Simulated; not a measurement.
# AuLu, PBE: a self-consistent calculation at fixed positions

Program: an electronic-structure code (development build), plane waves with its own PAW datasets. The cell is strained, with displaced atoms. It was generated, and needn't be a real material.

## Input

Lengths are in Å, energies in eV and positions fractional. Keys for the starting density, mixing and convergence are left out.

```yaml
crystal:
  lattice:
    - [3.43973, 0.002198, 0.003311]
    - [0.002198, 3.440619, 0.002972]
    - [0.003311, 0.002972, 3.43998]
  atoms:
    - { symbol: Au, position: [0.010151, 0.968146, 0.00298] }
    - { symbol: Lu, position: [0.48025, 0.488111, 0.537297] }
kpoints:
  mp_grid: { grid: [5, 5, 5], shift: [0.5, 0.5, 0.5] }
magnetization:
  spin_polarized: false
scf:
  occupations: { method: fermi_dirac }
  lower_state_search: "off"
hamiltonian:
  pseudopotentials: { kind: paw }
  xc: pbe
basis:
  ecutwfc: 420
```

## Result

- Free energy: -27883.2700 eV per cell, -13941.6350 eV per atom (its zero depends on the PAW datasets)
- Energy extrapolated to zero smearing: -27883.2436 eV per cell
- Valence electrons: 44
- k-points at the start of the run: 63
- Spin: not polarised

Electrons near each atom are the smooth valence density's integral over a sphere (radii in Å: Au 1.40, Lu 1.40). The spheres may overlap, only waves up to 11 Å⁻¹ are summed, and the values aren't ionic charges.

| Atom | Electrons |
|---|---|
| Au 1 | 18.00 |
| Lu 2 | 22.96 |

Long-wave Fourier components of the smooth valence density, as its integral over the cell times exp(-iG·r), in electrons:

| h k l | d, Å | Re | Im |
|---|---|---|---|
| 0 1 0 | 3.441 | -5.61 | 1.23 |
| 0 0 1 | 3.440 | -4.89 | 4.07 |
| 1 0 0 | 3.440 | -5.28 | -3.14 |
| 0 1 1 | 2.435 | 23.9 | -0.68 |
| 1 0 1 | 2.435 | 24.1 | -2.41 |
| 1 1 0 | 2.434 | 23.9 | 4.21 |
| 1 -1 0 | 2.431 | 23.9 | -1.71 |
| 0 1 -1 | 2.431 | 23.3 | 6.55 |
| 1 0 -1 | 2.430 | 23.3 | 4.79 |
| 1 1 1 | 1.989 | -5.70 | 1.25 |
| 1 -1 1 | 1.985 | -5.72 | 0.39 |
| 1 -1 -1 | 1.985 | -5.37 | -5.16 |
| 1 1 -1 | 1.985 | -4.59 | -4.19 |
| 0 2 0 | 1.720 | 15.2 | 3.61 |

This state isn't known to be the ground state.
